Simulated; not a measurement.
# I2N2Ca3, r2SCAN: a self-consistent calculation at fixed positions

Program: an electronic-structure code (development build), plane waves with its own PAW datasets. The cell is a crystal's, with a point defect. It was generated, and needn't be a real material.

## Input

Lengths are in Å, energies in eV and positions fractional. Keys for the starting density, mixing and convergence are left out.

```yaml
crystal:
  lattice:
    - [1.915989, 3.39822, -0.019077]
    - [-1.875362, 3.374763, 0.015732]
    - [-0.199149, -0.011047, 22.005874]
  atoms:
    - { symbol: I, position: [0.415116, 0.322049, 0.744276] }
    - { symbol: I, position: [0.674881, 0.640519, 0.239552] }
    - { symbol: "N", position: [0.045071, 0.013741, 0.000609] }
    - { symbol: "N", position: [0.944174, 0.032567, 0.507617] }
    - { symbol: Ca, position: [0.400376, 0.365807, 0.076788] }
    - { symbol: Ca, position: [0.65975, 0.690928, 0.564949] }
    - { symbol: Ca, position: [0.282166, 0.346147, 0.426627] }
kpoints:
  mp_grid: { grid: [5, 6, 1], shift: [0.5, 0.5, 0.5] }
magnetization:
  spin_polarized: false
scf:
  occupations: { method: fermi_dirac }
  lower_state_search: "off"
hamiltonian:
  pseudopotentials: { kind: paw }
  xc: r2scan
basis:
  ecutwfc: 500
```

## Result

- Free energy: -21288.9793 eV per cell, -3041.2828 eV per atom (its zero depends on the PAW datasets)
- Energy extrapolated to zero smearing: -21288.8580 eV per cell
- Valence electrons: 74
- k-points at the start of the run: 15
- Spin: not polarised

Electrons near each atom are the smooth valence density's integral over a sphere (radii in Å: I 1.40, N 1.02, Ca 1.40). The spheres may overlap, only waves up to 11 Å⁻¹ are summed, and the values aren't ionic charges.

| Atom | Electrons |
|---|---|
| I 1 | 14.91 |
| I 2 | 15.00 |
| N 3 | 4.23 |
| N 4 | 4.56 |
| Ca 5 | 8.27 |
| Ca 6 | 8.38 |
| Ca 7 | 8.28 |

Long-wave Fourier components of the smooth valence density, as its integral over the cell times exp(-iG·r), in electrons:

| h k l | d, Å | Re | Im |
|---|---|---|---|
| 0 0 1 | 22.003 | -8.55 | -4.74 |
| 0 0 2 | 11.002 | -5.16 | -10.7 |
| 0 0 3 | 7.334 | -5.05 | -8.19 |
| 0 0 4 | 5.501 | 32.4 | -2.71 |
| 0 0 5 | 4.401 | 4.00 | -2.51 |
| 0 0 6 | 3.667 | -31.6 | -11.9 |
| 1 1 0 | 3.386 | -5.17 | 5.59 |
| 1 1 -1 | 3.347 | 21.3 | -0.86 |
| 1 1 1 | 3.346 | -7.52 | 6.70 |
| 1 0 0 | 3.325 | -16.6 | 0.23 |
| 1 0 -1 | 3.296 | -9.23 | -1.19 |
| 0 1 0 | 3.291 | -13.8 | -6.20 |
| 1 0 1 | 3.280 | 8.54 | -6.79 |
| 0 1 1 | 3.262 | 12.7 | 1.47 |

This state isn't known to be the ground state.
